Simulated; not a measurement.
# Co4B4Nd2, PBE +U: a self-consistent calculation at fixed positions

Program: an electronic-structure code (development build), plane waves with its own PAW datasets. The cell matches entry 1511000 of the Crystallography Open Database, at 1.018 times its volume per atom.

## Input

Lengths are in Å, energies in eV and positions fractional. Keys for the starting density, mixing and convergence are left out.

```yaml
crystal:
  lattice:
    - [-3.60752297, 3.60752297, 9.80550094]
    - [1.80376148, -1.80376148, 4.90275047]
    - [1.80376148, 1.80376148, -4.90275047]
  atoms:
    - { symbol: Co, position: [0.375, 0.25, 0.5], spin: 3.0 }
    - { symbol: Co, position: [0.875, 0.25, 0.5], spin: 3.0 }
    - { symbol: Co, position: [0.125, 0.75, 0.5], spin: 3.0 }
    - { symbol: Co, position: [0.625, 0.75, 0.5], spin: 3.0 }
    - { symbol: B, position: [0.1875, 0.375, 0.0] }
    - { symbol: B, position: [0.6875, 0.375, 0.0] }
    - { symbol: B, position: [0.3125, 0.625, 0.0] }
    - { symbol: B, position: [0.8125, 0.625, 0.0] }
    - { symbol: Nd, position: [0.0, 0.0, 0.0], spin: 3.0 }
    - { symbol: Nd, position: [0.5, 0.0, 0.0], spin: 3.0 }
kpoints:
  mp_grid: { grid: [3, 5, 7], shift: [0.0, 0.0, 0.5] }
magnetization:
  spin_polarized: true
scf:
  occupations: { method: fermi_dirac, width: 0.0287 }
hamiltonian:
  pseudopotentials: { kind: paw }
  xc: pbe
  hubbard:
    projectors: all-electron-ortho-atomic
    sites:
      - { species: Co, l: d, u: 3.48, j: 0.51 }
      - { species: Nd, l: f, u: 3.21, j: 0.97 }
basis:
  ecutwfc: 420
```

## Result

- Free energy: -35785.2801 eV per cell, -3578.5280 eV per atom (its zero depends on the PAW datasets)
- Energy extrapolated to zero smearing: -35785.2736 eV per cell
- Valence electrons: 108
- k-points at the start of the run: 53 (the crystal's symmetry wasn't imposed)
- Spin: collinear
- Total spin moment of the cell: about 8.9 μB

Electrons near each atom are the smooth valence density's integral over a sphere (radii in Å: Co 1.39, B 1.15, Nd 1.40). The spheres may overlap, only waves up to 11 Å⁻¹ are summed, and the values aren't ionic charges. The spin moments are the program's own, from other spheres that don't overlap.

| Atom | Electrons | Spin moment, μB |
|---|---|---|
| Co 1 | 17.09 | -1.06 |
| Co 2 | 17.07 | 1.26 |
| Co 3 | 17.04 | 1.34 |
| Co 4 | 17.04 | 1.36 |
| B 5 | 2.75 | -0.09 |
| B 6 | 2.75 | -0.09 |
| B 7 | 2.74 | -0.02 |
| B 8 | 2.74 | -0.14 |
| Nd 9 | 11.66 | 2.97 |
| Nd 10 | 11.67 | 3.00 |

Long-wave Fourier components of the smooth valence density, as its integral over the cell times exp(-iG·r), in electrons:

| h k l | d, Å | Re | Im |
|---|---|---|---|
| 2 1 -1 | 4.903 | -39.8 | 0.01 |
| 1 1 -1 | 4.844 | -0.01 | 0.02 |
| 3 1 -1 | 3.446 | -0.05 | 0.02 |
| 2 0 0 | 3.386 | 10.4 | 0.04 |
| 0 1 -1 | 3.386 | 10.4 | 0.04 |
| 2 0 -1 | 3.386 | 10.4 | -0.05 |
| 0 1 0 | 3.386 | 10.4 | -0.04 |
| 1 -1 0 | 3.184 | 0.04 | -0.05 |
| 1 0 -1 | 3.184 | 0.05 | 0.06 |
| 3 0 -1 | 2.893 | -0.01 | 0.03 |
| 1 1 0 | 2.893 | -0.02 | 0.03 |
| 3 2 -2 | 2.612 | -0.03 | -0.06 |
| 2 -1 0 | 2.551 | -31.6 | 0.00 |
| 0 0 1 | 2.551 | -31.6 | 0.00 |

This state isn't known to be the ground state. An open f shell has many self-consistent states, and a run often ends in a higher one.
